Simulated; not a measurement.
# Ir3ScSi, a composed functional: a self-consistent calculation at fixed positions

Program: an electronic-structure code (development build), plane waves with its own PAW datasets. The cell is a known structure type with other elements put in, at an estimated volume. It was generated, and needn't be a real material.

## Input

Lengths are in Å, energies in eV and positions fractional. Keys for the starting density, mixing and convergence are left out.

```yaml
crystal:
  lattice:
    - [4.215097, 0.0, 0.0]
    - [0.0, 4.215097, 0.0]
    - [0.0, 0.0, 4.215097]
  atoms:
    - { symbol: Ir, position: [0.0, 0.5, 0.5] }
    - { symbol: Ir, position: [0.5, 0.0, 0.5] }
    - { symbol: Ir, position: [0.5, 0.5, 0.0] }
    - { symbol: Sc, position: [0.0, 0.0, 0.0] }
    - { symbol: Si, position: [0.5, 0.5, 0.5] }
kpoints:
  mp_grid: { grid: [4, 4, 4], shift: [0.5, 0.5, 0.5] }
magnetization:
  spin_polarized: false
scf:
  occupations: { method: methfessel_paxton, width: 0.1939 }
  lower_state_search: "off"
hamiltonian:
  pseudopotentials: { kind: paw }
  xc:
    exchange: { pbe: { weight: 1.0, kappa: 1.204, mu: 0.2482 } }
    correlation: lda
basis:
  ecutwfc: 420
```

## Result

- Free energy: -39064.3281 eV per cell, -7812.8656 eV per atom (its zero depends on the PAW datasets)
- Energy extrapolated to zero smearing: -39064.3299 eV per cell
- Valence electrons: 66
- k-points at the start of the run: 4
- Spin: not polarised

Electrons near each atom are the smooth valence density's integral over a sphere (radii in Å: Ir 1.40, Sc 1.40, Si 1.40). The spheres may overlap, only waves up to 11 Å⁻¹ are summed, and the values aren't ionic charges.

| Atom | Electrons |
|---|---|
| Ir 1 | 16.49 |
| Ir 2 | 16.49 |
| Ir 3 | 16.49 |
| Sc 4 | 9.51 |
| Si 5 | 6.88 |

Long-wave Fourier components of the smooth valence density, as its integral over the cell times exp(-iG·r), in electrons:

| h k l | d, Å | Re | Im |
|---|---|---|---|
| 0 0 1 | 4.215 | -7.03 | 0.00 |
| 0 1 0 | 4.215 | -7.03 | 0.00 |
| 1 0 0 | 4.215 | -7.03 | 0.00 |
| 0 1 1 | 2.981 | -2.62 | 0.00 |
| 0 1 -1 | 2.981 | -2.62 | 0.00 |
| 1 0 1 | 2.981 | -2.62 | 0.00 |
| 1 0 -1 | 2.981 | -2.62 | 0.00 |
| 1 1 0 | 2.981 | -2.62 | 0.00 |
| 1 -1 0 | 2.981 | -2.62 | 0.00 |
| 1 1 1 | 2.434 | 28.1 | 0.00 |
| 1 1 -1 | 2.434 | 28.1 | 0.00 |
| 1 -1 1 | 2.434 | 28.1 | 0.00 |
| 1 -1 -1 | 2.434 | 28.1 | 0.00 |
| 0 0 2 | 2.107 | 23.4 | 0.00 |

This state isn't known to be the ground state.
